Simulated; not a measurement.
# NiV2Se4, a composed functional: a self-consistent calculation at fixed positions

Program: an electronic-structure code (development build), plane waves with its own PAW datasets. The cell is strained, with displaced atoms. It was generated, and needn't be a real material.

## Input

Lengths are in Å, energies in eV and positions fractional. Keys for the starting density, mixing and convergence are left out.

```yaml
crystal:
  lattice:
    - [-0.02065, 3.299495, -0.00808]
    - [2.959524, -1.668198, -0.006213]
    - [0.328896, 0.025326, -11.358418]
  atoms:
    - { symbol: Ni, position: [0.974462, 0.032494, 0.008019] }
    - { symbol: V, position: [0.896014, 0.861513, 0.745556] }
    - { symbol: V, position: [0.957632, 0.081743, 0.255601] }
    - { symbol: Se, position: [0.313739, 0.646049, 0.632908] }
    - { symbol: Se, position: [0.653146, 0.391749, 0.35875] }
    - { symbol: Se, position: [0.340823, 0.68849, 0.10606] }
    - { symbol: Se, position: [0.628331, 0.313624, 0.8699] }
kpoints:
  mp_grid: { grid: [4, 4, 1], shift: [0, 0, 0] }
magnetization:
  spin_polarized: false
scf:
  occupations: { method: methfessel_paxton, width: 0.1358 }
hamiltonian:
  pseudopotentials: { kind: paw }
  xc:
    exchange: hjs_pbesol
    correlation: pbesol
    exx: { coeff: 0.219, omega: 0.294 }
basis:
  ecutwfc: 420
```

## Result

The hybrid ran on the mesh above. Its free energy and density were then corrected to a 6×6×2 mesh, by adding the change that a PBEsol run showed between the two meshes.

- Free energy: -33341.3328 eV per cell, -4763.0475 eV per atom (its zero depends on the PAW datasets)
- Valence electrons: 108
- k-points at the start of the run: 10
- Spin: not polarised

Electrons near each atom are the smooth valence density's integral over a sphere (radii in Å: Ni 1.38, V 1.40, Se 1.40). The spheres may overlap, only waves up to 11 Å⁻¹ are summed, and the values aren't ionic charges.

| Atom | Electrons |
|---|---|
| Ni 1 | 18.39 |
| V 2 | 13.16 |
| V 3 | 12.82 |
| Se 4 | 15.43 |
| Se 5 | 15.50 |
| Se 6 | 15.62 |
| Se 7 | 15.57 |

Long-wave Fourier components of the smooth valence density, as its integral over the cell times exp(-iG·r), in electrons:

| h k l | d, Å | Re | Im |
|---|---|---|---|
| 0 0 1 | 11.357 | 19.3 | 0.31 |
| 0 0 2 | 5.679 | -7.86 | -1.35 |
| 0 0 3 | 3.786 | 22.9 | -4.05 |
| 0 1 0 | 2.947 | 2.54 | 1.39 |
| 1 -1 0 | 2.895 | 9.89 | 6.31 |
| 0 1 1 | 2.876 | 7.58 | -4.60 |
| 1 0 0 | 2.864 | 4.18 | 6.92 |
| 0 0 4 | 2.839 | -10.7 | -11.2 |
| 0 1 -1 | 2.831 | 24.7 | -1.67 |
| 1 -1 -1 | 2.813 | 3.31 | 6.24 |
| 1 -1 1 | 2.797 | 13.3 | 4.16 |
| 1 0 1 | 2.790 | 9.90 | -0.99 |
| 1 0 -1 | 2.764 | 9.46 | 3.38 |
| 0 1 2 | 2.651 | 35.2 | -4.32 |

This state isn't known to be the ground state.
